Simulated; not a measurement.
# Ni3Se2Pb2, PBE +U with spin-orbit coupling: a self-consistent calculation at fixed positions

Program: an electronic-structure code (development build), plane waves with its own PAW datasets. The cell is strained, with displaced atoms. It was generated, and needn't be a real material.

## Input

Lengths are in Å, energies in eV and positions fractional. Keys for the starting density, mixing and convergence are left out.

```yaml
crystal:
  lattice:
    - [2.743302, 4.818522, -0.004315]
    - [-2.805665, 4.854528, -0.034633]
    - [0.046493, -3.243415, 4.916082]
  atoms:
    - { symbol: Ni, position: [0.949952, 0.050915, 0.470635], spin: 2, spin_axis: [0.00789, -0.55068, 0.83468] }
    - { symbol: Ni, position: [0.450265, 0.033541, 0.440022], spin: 2, spin_axis: [0.00789, -0.55068, 0.83468] }
    - { symbol: Ni, position: [0.981937, 0.516897, 0.406053], spin: 2, spin_axis: [0.00789, -0.55068, 0.83468] }
    - { symbol: Se, position: [0.286868, 0.264517, 0.834831] }
    - { symbol: Se, position: [0.724619, 0.664762, 0.107643] }
    - { symbol: Pb, position: [0.540734, 0.510944, 0.495996] }
    - { symbol: Pb, position: [0.010231, 0.04184, 0.998635] }
kpoints:
  mp_grid: { grid: [4, 4, 4], shift: [0.5, 0.5, 0.0] }
magnetization:
  noncollinear: true
  spin_orbit: true
scf:
  occupations: { method: cold, width: 0.1351 }
hamiltonian:
  pseudopotentials: { kind: paw_fr }
  xc: pbe
  hubbard:
    sites: [{ species: Ni, l: d, u_eff: 2.62 }]
    projectors: all-electron-ortho-atomic
basis:
  ecutwfc: 420
```

## Result

- Free energy: -52344.4391 eV per cell, -7477.7770 eV per atom (its zero depends on the PAW datasets)
- Energy extrapolated to zero smearing: -52344.4415 eV per cell
- Valence electrons: 114
- k-points at the start of the run: 64
- Spin: spinor wavefunctions, with every site's spin moment under 0.01 μB

Electrons near each atom are the smooth valence density's integral over a sphere (radii in Å: Ni 1.38, Se 1.40, Pb 1.40). The spheres may overlap, only waves up to 11 Å⁻¹ are summed, and the values aren't ionic charges.

| Atom | Electrons |
|---|---|
| Ni 1 | 17.73 |
| Ni 2 | 17.66 |
| Ni 3 | 18.27 |
| Se 4 | 15.02 |
| Se 5 | 15.63 |
| Pb 6 | 12.07 |
| Pb 7 | 12.08 |

Eigenvalues of the Hubbard occupation matrices (spin and orbital together):

- Ni 1 3d: 0.79 0.79 0.90 0.90 0.92 0.92 0.95 0.95 0.95 0.96
- Ni 2 3d: 0.78 0.78 0.90 0.90 0.92 0.92 0.94 0.94 0.96 0.96
- Ni 3 3d: 0.81 0.81 0.91 0.91 0.92 0.92 0.94 0.94 0.94 0.94

Long-wave Fourier components of the smooth valence density, as its integral over the cell times exp(-iG·r), in electrons:

| h k l | d, Å | Re | Im |
|---|---|---|---|
| 0 0 1 | 4.903 | -26.6 | -14.8 |
| 1 1 -1 | 4.605 | 7.57 | -9.91 |
| 0 1 0 | 4.579 | 6.48 | -10.4 |
| 1 0 0 | 4.558 | 10.9 | 3.93 |
| 0 1 -1 | 4.067 | -19.0 | 1.62 |
| 1 1 0 | 4.026 | -18.9 | -12.0 |
| 1 0 -1 | 4.002 | -16.3 | 5.42 |
| 1 1 -2 | 2.938 | 23.2 | 8.42 |
| 1 0 1 | 2.923 | 15.6 | -6.89 |
| 0 1 1 | 2.909 | 9.62 | 8.20 |
| 1 2 -1 | 2.803 | 22.1 | 6.68 |
| 1 -1 0 | 2.774 | 19.5 | -6.79 |
| 2 1 -1 | 2.772 | 18.1 | -15.3 |
| 0 1 -2 | 2.529 | -4.06 | -4.64 |

This state isn't known to be the ground state.
